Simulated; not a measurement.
# S8Y4Sc2Cu2, PBE +U: a self-consistent calculation at fixed positions

Program: an electronic-structure code (development build), plane waves with its own PAW datasets. The cell is a slab in vacuum. It was generated, and needn't be a real material.

## Input

Lengths are in Å, energies in eV and positions fractional. Keys for the starting density, mixing and convergence are left out.

```yaml
crystal:
  lattice:
    - [6.686667, 0.0, 0.0]
    - [-0.0691, 13.173737, 0.0]
    - [0.0, 0.0, 12.502749]
  atoms:
    - { symbol: S, position: [0.533321, 0.388085, 0.061246] }
    - { symbol: S, position: [0.608612, 0.891135, 0.191038] }
    - { symbol: S, position: [0.653717, 0.610605, 0.185633] }
    - { symbol: S, position: [0.52253, 0.105225, 0.046496] }
    - { symbol: "Y", position: [0.33053, 0.92867, 0.09227] }
    - { symbol: "Y", position: [0.826882, 0.467158, 0.172057] }
    - { symbol: "Y", position: [0.834667, 0.05985, 0.163933] }
    - { symbol: "Y", position: [0.345754, 0.557192, 0.080786] }
    - { symbol: S, position: [0.143536, 0.986562, 0.256535] }
    - { symbol: S, position: [0.135112, 0.467398, 0.273795] }
    - { symbol: Sc, position: [0.799517, 0.733728, 0.006867] }
    - { symbol: Sc, position: [0.367928, 0.240096, 0.23673] }
    - { symbol: S, position: [0.20024, 0.751714, 0.089932] }
    - { symbol: S, position: [0.929774, 0.232479, 0.13381] }
    - { symbol: Cu, position: [0.465067, 0.744831, 0.217158] }
    - { symbol: Cu, position: [0.66835, 0.270373, 0.032325] }
  symmetry: { detect: false, time_reversal: true }
kpoints:
  mp_grid: { grid: [3, 2, 1], shift: [0.0, 0.5, 0.0] }
magnetization:
  spin_polarized: true
scf:
  occupations: { method: fermi_dirac }
  lower_state_search: "off"
hamiltonian:
  pseudopotentials: { kind: paw }
  xc: pbe
  hubbard: { projectors: atomic, sites: [{ species: Cu, l: d, u_eff: 4.34 }] }
basis:
  ecutwfc: 420
```

## Result

- Free energy: -40141.2409 eV per cell, -2508.8276 eV per atom (its zero depends on the PAW datasets)
- Energy extrapolated to zero smearing: -40141.0829 eV per cell
- Valence electrons: 152
- k-points at the start of the run: 3
- Spin: collinear
- Total spin moment of the cell: about 0.9 μB

Electrons near each atom are the smooth valence density's integral over a sphere (radii in Å: S 1.32, Y 1.40, Sc 1.40, Cu 1.40). The spheres may overlap, only waves up to 11 Å⁻¹ are summed, and the values aren't ionic charges. The spin moments are the program's own, from other spheres that don't overlap.

| Atom | Electrons | Spin moment, μB |
|---|---|---|
| S 1 | 5.99 | 0.01 |
| S 2 | 5.58 | 0.00 |
| S 3 | 5.67 | 0.01 |
| S 4 | 5.36 | 0.01 |
| Y 5 | 9.23 | 0.00 |
| Y 6 | 9.20 | 0.02 |
| Y 7 | 9.02 | -0.03 |
| Y 8 | 8.87 | 0.06 |
| S 9 | 5.33 | 0.01 |
| S 10 | 5.29 | 0.01 |
| Sc 11 | 9.24 | 0.86 |
| Sc 12 | 9.14 | -0.75 |
| S 13 | 5.41 | 0.02 |
| S 14 | 5.45 | 0.01 |
| Cu 15 | 18.73 | 0.01 |
| Cu 16 | 19.25 | 0.01 |

Long-wave Fourier components of the smooth valence density, as its integral over the cell times exp(-iG·r), in electrons:

| h k l | d, Å | Re | Im |
|---|---|---|---|
| 0 1 0 | 13.174 | -3.28 | 1.70 |
| 0 0 1 | 12.503 | 84.0 | -95.2 |
| 0 1 1 | 9.069 | 3.85 | -3.90 |
| 0 1 -1 | 9.069 | -9.12 | -4.49 |
| 1 0 0 | 6.687 | -34.5 | 12.7 |
| 0 2 0 | 6.587 | -22.4 | 0.79 |
| 0 0 2 | 6.251 | -8.55 | -68.6 |
| 1 -1 0 | 5.975 | -15.6 | 2.20 |
| 1 1 0 | 5.950 | 17.9 | -12.1 |
| 1 0 1 | 5.896 | -24.5 | 40.2 |
| 1 0 -1 | 5.896 | -18.8 | -0.73 |
| 0 2 1 | 5.828 | -18.5 | 5.79 |
| 0 2 -1 | 5.828 | -18.9 | -5.56 |
| 0 1 2 | 5.648 | -1.82 | -15.1 |

This state isn't known to be the ground state.
